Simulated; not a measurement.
# Pd2Ca, PBE: a self-consistent calculation at fixed positions

Program: an electronic-structure code (development build), plane waves with its own PAW datasets. The cell matches entry 1542006 of the Crystallography Open Database, at 0.976 times its volume per atom.

## Input

Lengths are in Å, energies in eV and positions fractional. Keys for the starting density, mixing and convergence are left out.

```yaml
crystal:
  lattice:
    - [0.0, 4.113691, 0.0]
    - [4.113691, 0.0, 0.0]
    - [2.056846, 2.056846, -4.789221]
  atoms:
    - { symbol: Pd, position: [0.75, 0.25, 0.5] }
    - { symbol: Pd, position: [0.25, 0.75, 0.5] }
    - { symbol: Ca, position: [0.0, 0.0, 0.0] }
kpoints:
  mp_grid: { grid: [5, 5, 4], shift: [0.5, 0.5, 0.5] }
magnetization:
  spin_polarized: false
scf:
  occupations: { method: fermi_dirac }
  lower_state_search: "off"
hamiltonian:
  pseudopotentials: { kind: paw }
  xc: pbe
basis:
  ecutwfc: 420
```

## Result

- Free energy: -15763.3085 eV per cell, -5254.4362 eV per atom (its zero depends on the PAW datasets)
- Energy extrapolated to zero smearing: -15763.2805 eV per cell
- Valence electrons: 46
- k-points at the start of the run: 30
- Spin: not polarised

Electrons near each atom are the smooth valence density's integral over a sphere (radii in Å: Pd 1.40, Ca 1.40). The spheres may overlap, only waves up to 11 Å⁻¹ are summed, and the values aren't ionic charges.

| Atom | Electrons |
|---|---|
| Pd 1 | 17.09 |
| Pd 2 | 17.09 |
| Ca 3 | 8.35 |

Long-wave Fourier components of the smooth valence density, as its integral over the cell times exp(-iG·r), in electrons:

| h k l | d, Å | Re | Im |
|---|---|---|---|
| 0 0 1 | 4.789 | -22.7 | 0.00 |
| 0 1 1 | 3.780 | 6.57 | 0.00 |
| 1 0 1 | 3.780 | 6.57 | 0.00 |
| 0 1 0 | 3.780 | 6.57 | 0.00 |
| 1 0 0 | 3.780 | 6.57 | 0.00 |
| 1 1 1 | 2.909 | -17.2 | 0.00 |
| 1 -1 0 | 2.909 | -17.2 | 0.00 |
| 0 1 2 | 2.522 | 4.74 | 0.00 |
| 0 1 -1 | 2.522 | 4.74 | 0.00 |
| 1 0 2 | 2.522 | 4.74 | 0.00 |
| 1 0 -1 | 2.522 | 4.74 | 0.00 |
| 1 1 0 | 2.486 | 24.3 | 0.00 |
| 1 1 2 | 2.486 | 24.3 | 0.00 |
| 1 -1 1 | 2.486 | 24.3 | 0.00 |

This state isn't known to be the ground state.
